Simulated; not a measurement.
# Ge2O8Cd2Li4, r2SCAN: a self-consistent calculation at fixed positions

Program: an electronic-structure code (development build), plane waves with its own PAW datasets. The cell is strained, with displaced atoms. It was generated, and needn't be a real material.

## Input

Lengths are in Å, energies in eV and positions fractional. Keys for the starting density, mixing and convergence are left out.

```yaml
crystal:
  lattice:
    - [6.462396, 0.063619, 0.000957]
    - [0.052409, 5.305934, 0.030562]
    - [0.000739, 0.028663, 5.193415]
  atoms:
    - { symbol: Ge, position: [0.481895, 0.158459, 0.003404] }
    - { symbol: Ge, position: [0.959956, 0.827171, 0.47516] }
    - { symbol: O, position: [0.481654, 0.234479, 0.374834] }
    - { symbol: O, position: [0.966312, 0.772363, 0.866721] }
    - { symbol: O, position: [0.293232, 0.307358, 0.899498] }
    - { symbol: O, position: [0.223273, 0.631109, 0.429411] }
    - { symbol: O, position: [0.709877, 0.312149, 0.899891] }
    - { symbol: O, position: [0.766826, 0.658383, 0.385971] }
    - { symbol: Cd, position: [0.00073, 0.199659, 0.005537] }
    - { symbol: Cd, position: [0.508578, 0.832952, 0.519669] }
    - { symbol: Li, position: [0.2327, 0.327379, 0.493923] }
    - { symbol: Li, position: [0.241824, 0.621238, 0.02194] }
    - { symbol: Li, position: [0.741966, 0.314997, 0.523859] }
    - { symbol: Li, position: [0.777219, 0.638128, 0.046586] }
    - { symbol: O, position: [0.018568, 0.168942, 0.406299] }
    - { symbol: O, position: [0.462302, 0.877763, 0.970239] }
kpoints:
  mp_grid: { grid: [3, 4, 4], shift: [0.0, 0.0, 0.0] }
magnetization:
  spin_polarized: false
scf:
  occupations: { method: gaussian, width: 0.1851 }
  lower_state_search: "off"
hamiltonian:
  pseudopotentials: { kind: paw }
  xc: r2scan
basis:
  ecutwfc: 500
```

## Result

- Free energy: -30515.0351 eV per cell, -1907.1897 eV per atom (its zero depends on the PAW datasets)
- Energy extrapolated to zero smearing: -30515.0351 eV per cell
- Valence electrons: 128
- k-points at the start of the run: 26
- Spin: not polarised

Electrons near each atom are the smooth valence density's integral over a sphere (radii in Å: Ge 1.40, O 0.95, Cd 1.40, Li 1.40). The spheres may overlap, only waves up to 11 Å⁻¹ are summed, and the values aren't ionic charges.

| Atom | Electrons |
|---|---|
| Ge 1 | 16.55 |
| Ge 2 | 14.22 |
| O 3 | 5.70 |
| O 4 | 5.65 |
| O 5 | 6.06 |
| O 6 | 5.68 |
| O 7 | 5.82 |
| O 8 | 5.95 |
| Cd 9 | 19.02 |
| Cd 10 | 18.84 |
| Li 11 | 5.44 |
| Li 12 | 3.62 |
| Li 13 | 3.70 |
| Li 14 | 4.54 |
| O 15 | 5.72 |
| O 16 | 6.01 |

Long-wave Fourier components of the smooth valence density, as the integral over the cell of the density times exp(-iG·r), in electrons:

| h k l | d, Å | Re | Im |
|---|---|---|---|
| 1 0 0 | 6.462 | -1.02 | 1.04 |
| 0 1 0 | 5.305 | 17.6 | -4.42 |
| 0 0 1 | 5.193 | 0.64 | -2.60 |
| 1 1 0 | 4.140 | -11.5 | -3.28 |
| 1 -1 0 | 4.061 | 1.11 | 4.80 |
| 1 0 1 | 4.048 | 4.82 | -6.15 |
| 1 0 -1 | 4.048 | 4.81 | -0.96 |
| 0 1 1 | 3.732 | 0.48 | -37.8 |
| 0 1 -1 | 3.690 | 1.54 | -39.5 |
| 1 1 1 | 3.252 | 0.48 | -3.22 |
| 2 0 0 | 3.231 | 38.9 | 8.87 |
| 1 1 -1 | 3.223 | 1.14 | -3.91 |
| 1 -1 -1 | 3.212 | -3.71 | 0.06 |
| 1 -1 1 | 3.186 | -4.23 | -7.12 |

This state isn't known to be the ground state.
